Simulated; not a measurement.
# Cr2Ce2S4O2, LDA: a self-consistent calculation at fixed positions

Program: an electronic-structure code (development build), plane waves with its own PAW datasets. The cell matches entry 2106301 of the Crystallography Open Database, at 0.980 times its volume per atom.

## Input

Lengths are in Å, energies in eV and positions fractional. Keys for the starting density, mixing and convergence are left out.

```yaml
crystal:
  lattice:
    - [0.0, 0.0, 3.677581]
    - [0.009643, -7.896412, 0.0]
    - [5.719468, 0.0, 1.838791]
  atoms:
    - { symbol: Cr, position: [0.5, 0.5, 0.0] }
    - { symbol: Cr, position: [0.0, 0.0, 0.0] }
    - { symbol: Ce, position: [0.26555, 0.79203, 0.4689] }
    - { symbol: Ce, position: [0.73445, 0.20797, 0.5311] }
    - { symbol: S, position: [0.5426, 0.8019, 0.9148] }
    - { symbol: S, position: [0.4574, 0.1981, 0.0852] }
    - { symbol: O, position: [0.8348, 0.9404, 0.3304] }
    - { symbol: O, position: [0.1652, 0.0596, 0.6696] }
    - { symbol: S, position: [0.865, 0.5299, 0.27] }
    - { symbol: S, position: [0.135, 0.4701, 0.73] }
kpoints:
  mp_grid: { grid: [5, 3, 3], shift: [0.0, 0.0, 0.0] }
magnetization:
  spin_polarized: true
  magnetic_field: 11.42
scf:
  occupations: { method: gaussian, width: 0.0446 }
hamiltonian:
  pseudopotentials: { kind: paw }
  xc: lda
basis:
  ecutwfc: 420
```

## Result

- Free energy: -24043.4575 eV per cell, -2404.3458 eV per atom (its zero depends on the PAW datasets)
- Energy extrapolated to zero smearing: -24043.4486 eV per cell
- Valence electrons: 88
- k-points at the start of the run: 23
- Spin: collinear
- Total spin moment of the cell: about 4.4 μB

Electrons near each atom are the smooth valence density's integral over a sphere (radii in Å: Cr 1.40, Ce 1.40, S 1.32, O 0.95). The spheres may overlap, only waves up to 11 Å⁻¹ are summed, and the values aren't ionic charges. The spin moments are the program's own, from other spheres that don't overlap.

| Atom | Electrons | Spin moment, μB |
|---|---|---|
| Cr 1 | 13.46 | 2.48 |
| Cr 2 | 13.71 | 2.22 |
| Ce 3 | 9.36 | -0.57 |
| Ce 4 | 9.36 | -0.57 |
| S 5 | 5.38 | -0.03 |
| S 6 | 5.38 | -0.03 |
| O 7 | 5.71 | 0.04 |
| O 8 | 5.71 | 0.04 |
| S 9 | 5.39 | -0.01 |
| S 10 | 5.39 | -0.01 |

Long-wave Fourier components of the smooth valence density, as its integral over the cell times exp(-iG·r), in electrons:

| h k l | d, Å | Re | Im |
|---|---|---|---|
| 0 1 0 | 7.896 | 8.94 | 0.00 |
| 0 0 1 | 5.720 | 8.79 | 0.00 |
| 0 1 1 | 4.635 | -1.57 | 0.00 |
| 0 1 -1 | 4.629 | -9.14 | 0.00 |
| 0 2 0 | 3.948 | 18.8 | 0.00 |
| 1 0 0 | 3.501 | 1.86 | 0.00 |
| 1 0 1 | 3.501 | 1.86 | 0.00 |
| 0 2 1 | 3.251 | 22.8 | 0.00 |
| 0 2 -1 | 3.247 | 17.7 | 0.00 |
| 1 -1 0 | 3.201 | 13.5 | 0.00 |
| 1 1 1 | 3.201 | 13.5 | 0.00 |
| 1 1 0 | 3.200 | 22.5 | 0.00 |
| 1 -1 1 | 3.200 | 22.5 | 0.00 |
| 0 0 2 | 2.860 | 18.9 | 0.00 |

This state isn't known to be the ground state. An open f shell has many self-consistent states, and a run often ends in a higher one.
